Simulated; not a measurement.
# Tm2Si2O7Sn, PBE: a self-consistent calculation at fixed positions

Program: an electronic-structure code (development build), plane waves with its own PAW datasets. The cell is a crystal's, with a point defect. It was generated, and needn't be a real material.

## Input

Lengths are in Å, energies in eV and positions fractional. Keys for the starting density, mixing and convergence are left out.

```yaml
crystal:
  lattice:
    - [3.68194, 4.698021, 0.090657]
    - [3.683676, -4.699351, -0.020785]
    - [0.987754, -0.057681, -4.995857]
  atoms:
    - { symbol: Tm, position: [0.700482, 0.308336, 0.480511] }
    - { symbol: Tm, position: [0.303834, 0.68201, 0.520763] }
    - { symbol: Si, position: [0.2451, 0.246159, 0.076401] }
    - { symbol: Si, position: [0.766921, 0.803905, 0.884226] }
    - { symbol: O, position: [0.361566, 0.360526, 0.772863] }
    - { symbol: O, position: [0.616471, 0.635321, 0.234963] }
    - { symbol: O, position: [0.005708, 0.983345, 0.002557] }
    - { symbol: O, position: [0.378629, 0.091247, 0.298555] }
    - { symbol: O, position: [0.905236, 0.632856, 0.715144] }
    - { symbol: O, position: [0.618028, 0.931386, 0.723272] }
    - { symbol: O, position: [0.095971, 0.401045, 0.286604] }
    - { symbol: Sn, position: [0.846774, 0.875087, 0.48699] }
kpoints:
  mp_grid: { grid: [3, 3, 4], shift: [0.0, 0.0, 0.5] }
magnetization:
  spin_polarized: false
scf:
  occupations: { method: fermi_dirac }
  lower_state_search: "off"
hamiltonian:
  pseudopotentials: { kind: paw }
  xc: pbe
basis:
  ecutwfc: 420
```

## Result

- Free energy: -37093.7516 eV per cell, -3091.1460 eV per atom (its zero depends on the PAW datasets)
- Energy extrapolated to zero smearing: -37093.3919 eV per cell
- Valence electrons: 110
- k-points at the start of the run: 18
- Spin: not polarised

Electrons near each atom are the smooth valence density's integral over a sphere (radii in Å: Tm 1.40, Si 1.40, O 0.95, Sn 1.40). The spheres may overlap, only waves up to 11 Å⁻¹ are summed, and the values aren't ionic charges.

| Atom | Electrons |
|---|---|
| Tm 1 | 20.99 |
| Tm 2 | 20.99 |
| Si 3 | 5.27 |
| Si 4 | 6.65 |
| O 5 | 5.80 |
| O 6 | 5.66 |
| O 7 | 5.72 |
| O 8 | 5.70 |
| O 9 | 5.88 |
| O 10 | 6.04 |
| O 11 | 5.68 |
| Sn 12 | 13.47 |

Long-wave Fourier components of the smooth valence density, as its integral over the cell times exp(-iG·r), in electrons:

| h k l | d, Å | Re | Im |
|---|---|---|---|
| 1 0 0 | 5.746 | -6.92 | 8.66 |
| 0 1 0 | 5.723 | -6.60 | 8.08 |
| 0 0 1 | 5.004 | -44.3 | -0.43 |
| 1 -1 0 | 4.698 | -3.61 | 3.01 |
| 0 1 1 | 4.107 | 2.00 | -5.32 |
| 1 0 1 | 4.048 | 8.05 | -8.65 |
| 1 1 0 | 3.620 | 15.0 | 12.3 |
| 1 0 -1 | 3.548 | 11.5 | -7.56 |
| 0 1 -1 | 3.499 | 19.1 | -6.17 |
| 1 -1 -1 | 3.466 | 27.7 | -2.38 |
| 1 -1 1 | 3.386 | 23.3 | -2.60 |
| 1 1 1 | 3.230 | -36.9 | -8.85 |
| 2 -1 0 | 2.879 | 27.2 | 4.11 |
| 2 0 0 | 2.873 | -21.0 | 7.96 |

This state isn't known to be the ground state.
